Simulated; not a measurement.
# LaHg2, PBE: a self-consistent calculation at fixed positions

Program: an electronic-structure code (development build), plane waves with its own PAW datasets. The cell is a known structure type with other elements put in, at an estimated volume. It was generated, and needn't be a real material.

## Input

Lengths are in Å, energies in eV and positions fractional. Keys for the starting density, mixing and convergence are left out.

```yaml
crystal:
  lattice:
    - [4.949646, 0.0, 0.0]
    - [-2.474823, 4.286521, 0.0]
    - [0.0, 0.0, 3.545477]
  atoms:
    - { symbol: La, position: [0.0, 0.0, 0.0] }
    - { symbol: Hg, position: [0.3333, 0.6667, 0.5] }
    - { symbol: Hg, position: [0.6666, 0.3333, 0.5] }
kpoints:
  mp_grid: { grid: [4, 4, 5], shift: [0.0, 0.0, 0.0] }
magnetization:
  spin_polarized: false
scf:
  occupations: { method: fermi_dirac }
  lower_state_search: "off"
hamiltonian:
  pseudopotentials: { kind: paw }
  xc: pbe
basis:
  ecutwfc: 420
```

## Result

- Free energy: -33878.4728 eV per cell, -11292.8243 eV per atom (its zero depends on the PAW datasets)
- Energy extrapolated to zero smearing: -33878.4426 eV per cell
- Valence electrons: 51
- k-points at the start of the run: 21
- Spin: not polarised

Electrons near each atom are the smooth valence density's integral over a sphere (radii in Å: La 1.40, Hg 1.40). The spheres may overlap, only waves up to 11 Å⁻¹ are summed, and the values aren't ionic charges.

| Atom | Electrons |
|---|---|
| La 1 | 8.24 |
| Hg 2 | 18.70 |
| Hg 3 | 18.70 |

Long-wave Fourier components of the smooth valence density, as its integral over the cell times exp(-iG·r), in electrons:

| h k l | d, Å | Re | Im |
|---|---|---|---|
| 0 1 0 | 4.287 | -9.30 | 0.00 |
| 1 0 0 | 4.287 | -9.31 | 0.00 |
| 1 -1 0 | 4.287 | -9.31 | 0.00 |
| 0 0 1 | 3.546 | -23.2 | 0.00 |
| 0 1 1 | 2.732 | 14.8 | 0.00 |
| 0 1 -1 | 2.732 | 14.8 | 0.00 |
| 1 0 1 | 2.732 | 14.8 | 0.00 |
| 1 0 -1 | 2.732 | 14.8 | 0.00 |
| 1 -1 1 | 2.732 | 14.8 | 0.00 |
| 1 -1 -1 | 2.732 | 14.8 | 0.00 |
| 1 1 0 | 2.475 | 23.3 | 0.01 |
| 1 -2 0 | 2.475 | 23.3 | 0.01 |
| 2 -1 0 | 2.475 | 23.3 | 0.01 |
| 0 2 0 | 2.143 | -6.74 | 0.00 |

This state isn't known to be the ground state.
